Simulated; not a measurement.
# Cd2Cu2F8Ca, r2SCAN: a self-consistent calculation at fixed positions

Program: an electronic-structure code (development build), plane waves with its own PAW datasets. The cell is a crystal's, with a point defect. It was generated, and needn't be a real material.

## Input

Lengths are in Å, energies in eV and positions fractional. Keys for the starting density, mixing and convergence are left out.

```yaml
crystal:
  lattice:
    - [-0.078984, 5.77446, -0.039083]
    - [5.591257, -0.078984, 0.07734]
    - [2.681235, 2.885588, -5.300703]
  atoms:
    - { symbol: Cd, position: [0.255726, 0.257196, 0.497461] }
    - { symbol: Cd, position: [0.744331, 0.748915, 0.508239] }
    - { symbol: Cu, position: [0.506225, 0.004908, 0.001193] }
    - { symbol: Cu, position: [0.998632, 0.483712, 0.998123] }
    - { symbol: F, position: [0.821884, 0.336212, 0.731619] }
    - { symbol: F, position: [0.307236, 0.432612, 0.762322] }
    - { symbol: F, position: [0.456807, 0.94312, 0.750069] }
    - { symbol: F, position: [0.940464, 0.808701, 0.750858] }
    - { symbol: F, position: [0.702992, 0.559677, 0.244878] }
    - { symbol: F, position: [0.183753, 0.692806, 0.253384] }
    - { symbol: F, position: [0.057697, 0.19773, 0.24561] }
    - { symbol: F, position: [0.571441, 0.059973, 0.251601] }
    - { symbol: Ca, position: [0.042689, 0.042647, 0.980051] }
kpoints:
  mp_grid: { grid: [4, 4, 4], shift: [0.0, 0.0, 0.0] }
magnetization:
  spin_polarized: false
scf:
  occupations: { method: fermi_dirac }
  lower_state_search: "off"
hamiltonian:
  pseudopotentials: { kind: paw }
  xc: r2scan
basis:
  ecutwfc: 500
```

## Result

- Free energy: -38102.6415 eV per cell, -2930.9724 eV per atom (its zero depends on the PAW datasets)
- Energy extrapolated to zero smearing: -38102.5804 eV per cell
- Valence electrons: 144
- k-points at the start of the run: 36
- Spin: not polarised

Electrons near each atom are the smooth valence density's integral over a sphere (radii in Å: Cd 1.40, Cu 1.40, F 0.96, Ca 1.40). The spheres may overlap, only waves up to 11 Å⁻¹ are summed, and the values aren't ionic charges.

| Atom | Electrons |
|---|---|
| Cd 1 | 18.39 |
| Cd 2 | 18.39 |
| Cu 3 | 18.66 |
| Cu 4 | 18.86 |
| F 5 | 6.70 |
| F 6 | 6.76 |
| F 7 | 6.72 |
| F 8 | 6.70 |
| F 9 | 6.71 |
| F 10 | 6.71 |
| F 11 | 6.73 |
| F 12 | 6.71 |
| Ca 13 | 8.71 |

Long-wave Fourier components of the smooth valence density, as its integral over the cell times exp(-iG·r), in electrons:

| h k l | d, Å | Re | Im |
|---|---|---|---|
| 0 0 1 | 5.318 | 7.81 | 1.60 |
| 1 0 1 | 5.102 | 7.71 | -1.48 |
| 1 0 0 | 5.045 | 7.54 | -0.01 |
| 0 1 0 | 5.004 | 5.54 | -4.25 |
| 0 1 1 | 4.891 | 6.91 | -3.96 |
| 1 -1 0 | 4.071 | -2.50 | 2.03 |
| 1 1 1 | 3.961 | -2.29 | -5.64 |
| 1 -1 1 | 3.280 | -50.8 | 3.33 |
| 1 1 0 | 3.193 | -54.8 | -3.10 |
| 1 -1 -1 | 3.188 | -50.6 | -0.58 |
| 1 1 2 | 3.161 | -52.2 | -1.63 |
| 1 0 2 | 3.039 | 7.67 | -0.80 |
| 0 1 -1 | 3.032 | 6.78 | -3.16 |
| 1 0 -1 | 3.003 | 6.31 | -2.00 |

This state isn't known to be the ground state.
